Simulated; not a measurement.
# I6Cs2Te, PBE: a self-consistent calculation at fixed positions

Program: an electronic-structure code (development build), plane waves with its own PAW datasets. The cell is strained, with displaced atoms. It was generated, and needn't be a real material. It carries a charge of +2 e.

## Input

Lengths are in Å, energies in eV and positions fractional. Keys for the starting density, mixing and convergence are left out.

```yaml
crystal:
  lattice:
    - [0.014083, 5.922471, 5.682733]
    - [5.88594, -0.066862, 5.763677]
    - [5.951131, 6.068607, -0.132053]
  atoms:
    - { symbol: I, position: [0.741704, 0.261776, 0.26066] }
    - { symbol: I, position: [0.231499, 0.7584, 0.249339] }
    - { symbol: I, position: [0.275631, 0.784395, 0.701647] }
    - { symbol: I, position: [0.786266, 0.229472, 0.734791] }
    - { symbol: I, position: [0.247227, 0.301703, 0.730172] }
    - { symbol: I, position: [0.752041, 0.737014, 0.2355] }
    - { symbol: Cs, position: [0.245835, 0.257431, 0.250176] }
    - { symbol: Cs, position: [0.712081, 0.745742, 0.767821] }
    - { symbol: Te, position: [0.012704, 0.960843, 0.034631] }
kpoints:
  mp_grid: { grid: [3, 3, 3], shift: [0.0, 0.0, 0.0] }
magnetization:
  spin_polarized: false
scf:
  occupations: { method: fermi_dirac }
  lower_state_search: "off"
hamiltonian:
  pseudopotentials: { kind: paw }
  xc: pbe
total_charge: 2
basis:
  ecutwfc: 420
```

## Result

- Free energy: -63414.0252 eV per cell, -7046.0028 eV per atom (its zero depends on the PAW datasets)
- Energy extrapolated to zero smearing: -63413.8555 eV per cell
- Valence electrons: 134
- k-points at the start of the run: 14
- Spin: not polarised

Electrons near each atom are the smooth valence density's integral over a sphere (radii in Å: I 1.40, Cs 1.40, Te 1.40). The spheres may overlap, only waves up to 11 Å⁻¹ are summed, and the values aren't ionic charges.

| Atom | Electrons |
|---|---|
| I 1 | 14.91 |
| I 2 | 15.05 |
| I 3 | 14.92 |
| I 4 | 14.91 |
| I 5 | 14.87 |
| I 6 | 14.96 |
| Cs 7 | 6.65 |
| Cs 8 | 6.65 |
| Te 9 | 13.80 |

Long-wave Fourier components of the smooth valence density, as the integral over the cell of the density times exp(-iG·r), in electrons:

| h k l | d, Å | Re | Im |
|---|---|---|---|
| 0 0 1 | 6.953 | 7.03 | -3.74 |
| 0 1 0 | 6.852 | 11.9 | 3.81 |
| 1 1 1 | 6.748 | 10.8 | -0.49 |
| 1 0 0 | 6.729 | 14.8 | -1.36 |
| 1 0 1 | 6.026 | 28.9 | 0.30 |
| 0 1 1 | 5.911 | 28.8 | 4.16 |
| 1 1 0 | 5.786 | 29.0 | -2.10 |
| 0 1 -1 | 4.251 | -5.60 | 5.30 |
| 1 1 2 | 4.247 | -4.32 | -3.67 |
| 1 -1 0 | 4.192 | -4.47 | 0.72 |
| 1 0 -1 | 4.152 | -3.66 | 7.65 |
| 1 2 1 | 4.118 | -1.90 | 13.3 |
| 2 1 1 | 4.101 | -4.12 | -2.21 |
| 1 0 2 | 3.667 | 0.26 | -6.57 |

This state isn't known to be the ground state.
